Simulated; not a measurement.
# EuAu2, revPBE: a self-consistent calculation at fixed positions

Program: an electronic-structure code (development build), plane waves with its own PAW datasets. The cell is a known structure type with other elements put in, at an estimated volume. It was generated, and needn't be a real material.

## Input

Lengths are in Å, energies in eV and positions fractional. Keys for the starting density, mixing and convergence are left out.

```yaml
crystal:
  lattice:
    - [0.0, 3.86807171, 0.0]
    - [3.86807171, 0.0, 0.0]
    - [1.93403535, 1.93403535, -4.73705514]
  atoms:
    - { symbol: Eu, position: [0.0, 0.0, 0.0] }
    - { symbol: Au, position: [0.325, 0.325, 0.35] }
    - { symbol: Au, position: [0.675, 0.675, 0.65] }
kpoints:
  mp_grid: { grid: [5, 5, 4], shift: [0.5, 0.5, 0.0] }
magnetization:
  spin_polarized: false
scf:
  occupations: { method: fermi_dirac }
  lower_state_search: "off"
hamiltonian:
  pseudopotentials: { kind: paw }
  xc: revpbe
basis:
  ecutwfc: 420
```

## Result

- Free energy: -35088.4759 eV per cell, -11696.1586 eV per atom (its zero depends on the PAW datasets)
- Energy extrapolated to zero smearing: -35088.0365 eV per cell
- Valence electrons: 55
- k-points at the start of the run: 33
- Spin: not polarised

Electrons near each atom are the smooth valence density's integral over a sphere (radii in Å: Eu 1.40, Au 1.40). The spheres may overlap, only waves up to 11 Å⁻¹ are summed, and the values aren't ionic charges.

| Atom | Electrons |
|---|---|
| Eu 1 | 14.71 |
| Au 2 | 17.79 |
| Au 3 | 17.79 |

Long-wave Fourier components of the smooth valence density, as the integral over the cell of the density times exp(-iG·r), in electrons:

| h k l | d, Å | Re | Im |
|---|---|---|---|
| 0 0 1 | 4.737 | -5.23 | 0.00 |
| 0 1 0 | 3.581 | -1.17 | 0.00 |
| 0 1 1 | 3.581 | -1.17 | 0.00 |
| 1 0 0 | 3.581 | -1.17 | 0.00 |
| 1 0 1 | 3.581 | -1.17 | 0.00 |
| 1 -1 0 | 2.735 | 30.3 | 0.00 |
| 1 1 1 | 2.735 | 30.3 | 0.00 |
| 0 1 2 | 2.446 | 26.4 | 0.00 |
| 0 1 -1 | 2.446 | 26.4 | 0.00 |
| 1 0 2 | 2.446 | 26.4 | 0.00 |
| 1 0 -1 | 2.446 | 26.4 | 0.00 |
| 1 1 0 | 2.369 | -3.05 | 0.00 |
| 1 -1 1 | 2.369 | -3.05 | 0.00 |
| 1 -1 -1 | 2.369 | -3.05 | 0.00 |

This state isn't known to be the ground state. Spin polarisation was switched off, and a magnetic state may lie much lower.
